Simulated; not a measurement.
# Ba3Co3O9, a composed functional: a self-consistent calculation at fixed positions

Program: an electronic-structure code (development build), plane waves with its own PAW datasets. The cell is a known structure type with other elements put in, at an estimated volume. It was generated, and needn't be a real material.

## Input

Lengths are in Å, energies in eV and positions fractional. Keys for the starting density, mixing and convergence are left out.

```yaml
crystal:
  lattice:
    - [2.836695, 4.913297, 0.0]
    - [-2.836695, 4.913297, 0.0]
    - [0.0, -3.275532, 7.104306]
  atoms:
    - { symbol: Ba, position: [0.0, 0.0, 0.0] }
    - { symbol: Co, position: [0.5, 0.5, 0.5] }
    - { symbol: Ba, position: [0.218, 0.218, 0.654] }
    - { symbol: Ba, position: [0.782, 0.782, 0.346] }
    - { symbol: O, position: [0.5, 0.5, 0.0] }
    - { symbol: O, position: [0.0, 0.5, 0.0] }
    - { symbol: O, position: [0.5, 0.0, 0.0] }
    - { symbol: Co, position: [0.367, 0.367, 0.101] }
    - { symbol: Co, position: [0.633, 0.633, 0.899] }
    - { symbol: O, position: [0.7335, 0.1995, 0.6665] }
    - { symbol: O, position: [0.7335, 0.7335, 0.6665] }
    - { symbol: O, position: [0.1995, 0.7335, 0.6665] }
    - { symbol: O, position: [0.2665, 0.8005, 0.3335] }
    - { symbol: O, position: [0.8005, 0.2665, 0.3335] }
    - { symbol: O, position: [0.2665, 0.2665, 0.3335] }
kpoints:
  mp_grid: { grid: [4, 4, 3], shift: [0.0, 0.0, 0.0] }
magnetization:
  spin_polarized: false
scf:
  occupations: { method: tetrahedron }
  lower_state_search: "off"
hamiltonian:
  pseudopotentials: { kind: paw }
  xc: { exchange: { rpbe: 0.47, rpw86: 0.53 }, correlation: lyp }
basis:
  ecutwfc: 420
```

## Result

- Free energy: -38512.5939 eV per cell, -2567.5063 eV per atom (its zero depends on the PAW datasets)
- Valence electrons: 135
- k-points at the start of the run: 17
- Spin: not polarised

Electrons near each atom are the smooth valence density's integral over a sphere (radii in Å: Ba 1.40, Co 1.39, O 0.95). The spheres may overlap, only waves up to 11 Å⁻¹ are summed, and the values aren't ionic charges.

| Atom | Electrons |
|---|---|
| Ba 1 | 7.40 |
| Co 2 | 16.52 |
| Ba 3 | 7.43 |
| Ba 4 | 7.43 |
| O 5 | 5.73 |
| O 6 | 5.73 |
| O 7 | 5.73 |
| Co 8 | 17.53 |
| Co 9 | 17.53 |
| O 10 | 5.50 |
| O 11 | 5.50 |
| O 12 | 5.50 |
| O 13 | 5.50 |
| O 14 | 5.50 |
| O 15 | 5.50 |

Long-wave Fourier components of the smooth valence density, as the integral over the cell of the density times exp(-iG·r), in electrons:

| h k l | d, Å | Re | Im |
|---|---|---|---|
| 0 0 1 | 7.104 | 8.35 | 0.00 |
| 0 1 0 | 4.788 | -29.9 | 0.00 |
| 1 0 0 | 4.788 | -29.9 | 0.00 |
| 1 1 -1 | 4.788 | -29.9 | 0.00 |
| 0 1 -1 | 4.462 | 10.3 | 0.00 |
| 1 0 -1 | 4.462 | 10.3 | 0.00 |
| 1 1 0 | 4.462 | 10.3 | 0.00 |
| 1 1 -2 | 3.612 | -16.2 | 0.00 |
| 0 1 1 | 3.612 | -16.1 | 0.00 |
| 1 0 1 | 3.612 | -16.1 | 0.00 |
| 0 0 2 | 3.552 | 22.4 | 0.00 |
| 0 1 -2 | 3.220 | -2.87 | 0.00 |
| 1 0 -2 | 3.220 | -2.87 | 0.00 |
| 1 1 1 | 3.220 | -2.87 | 0.00 |

This state isn't known to be the ground state. Spin polarisation was switched off, and a magnetic state may lie much lower.
